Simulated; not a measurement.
# Pt3La4Ge4, a composed functional: a self-consistent calculation at fixed positions

Program: an electronic-structure code (development build), plane waves with its own PAW datasets. The cell is a crystal's, with a point defect. It was generated, and needn't be a real material.

## Input

Lengths are in Å, energies in eV and positions fractional. Keys for the starting density, mixing and convergence are left out.

```yaml
crystal:
  lattice:
    - [7.409641, -0.036985, -0.086751]
    - [-0.022802, 4.269049, -0.205969]
    - [-0.092377, -0.35575, 7.595547]
  atoms:
    - { symbol: Pt, position: [0.704204, 0.253368, 0.580409] }
    - { symbol: Pt, position: [0.192637, 0.233711, 0.911523] }
    - { symbol: Pt, position: [0.283926, 0.742559, 0.423684] }
    - { symbol: La, position: [0.48648, 0.258651, 0.200964] }
    - { symbol: La, position: [0.007054, 0.75289, 0.696949] }
    - { symbol: La, position: [0.993283, 0.234958, 0.290439] }
    - { symbol: La, position: [0.495181, 0.766371, 0.814443] }
    - { symbol: Ge, position: [0.839246, 0.264173, 0.923591] }
    - { symbol: Ge, position: [0.68803, 0.747082, 0.418303] }
    - { symbol: Ge, position: [0.324832, 0.250185, 0.576626] }
    - { symbol: Ge, position: [0.167074, 0.764488, 0.090393] }
kpoints:
  mp_grid: { grid: [3, 4, 3], shift: [0.5, 0.0, 0.0] }
magnetization:
  spin_polarized: false
scf:
  occupations: { method: fermi_dirac }
  lower_state_search: "off"
hamiltonian:
  pseudopotentials: { kind: paw }
  xc: { exchange: r2scan, correlation: pbesol }
basis:
  ecutwfc: 500
```

## Result

- Free energy: -79993.1823 eV per cell, -7272.1075 eV per atom (its zero depends on the PAW datasets)
- Energy extrapolated to zero smearing: -79993.0782 eV per cell
- Valence electrons: 154
- k-points at the start of the run: 19
- Spin: not polarised

Electrons near each atom are the smooth valence density's integral over a sphere (radii in Å: Pt 1.40, La 1.40, Ge 1.40). The spheres may overlap, only waves up to 11 Å⁻¹ are summed, and the values aren't ionic charges.

| Atom | Electrons |
|---|---|
| Pt 1 | 17.18 |
| Pt 2 | 17.27 |
| Pt 3 | 17.27 |
| La 4 | 8.31 |
| La 5 | 8.38 |
| La 6 | 8.33 |
| La 7 | 8.27 |
| Ge 8 | 13.03 |
| Ge 9 | 13.28 |
| Ge 10 | 13.34 |
| Ge 11 | 13.28 |

Long-wave Fourier components of the smooth valence density, as its integral over the cell times exp(-iG·r), in electrons:

| h k l | d, Å | Re | Im |
|---|---|---|---|
| 0 0 1 | 7.568 | -14.4 | 7.25 |
| 1 0 0 | 7.408 | 0.30 | -16.6 |
| 1 0 -1 | 5.360 | 27.6 | -13.7 |
| 1 0 1 | 5.230 | 15.4 | -10.1 |
| 0 1 0 | 4.255 | 1.29 | -13.8 |
| 0 1 -1 | 3.869 | -17.3 | -12.0 |
| 0 0 2 | 3.784 | 25.2 | 10.8 |
| 1 -1 0 | 3.709 | -10.8 | 0.26 |
| 2 0 0 | 3.704 | -35.0 | -7.28 |
| 1 1 0 | 3.670 | 13.0 | -5.75 |
| 0 1 1 | 3.567 | 21.8 | -10.7 |
| 1 1 -1 | 3.432 | -0.01 | -1.99 |
| 1 -1 1 | 3.427 | -1.03 | 8.08 |
| 1 0 -2 | 3.404 | 0.31 | -7.77 |

This state isn't known to be the ground state.
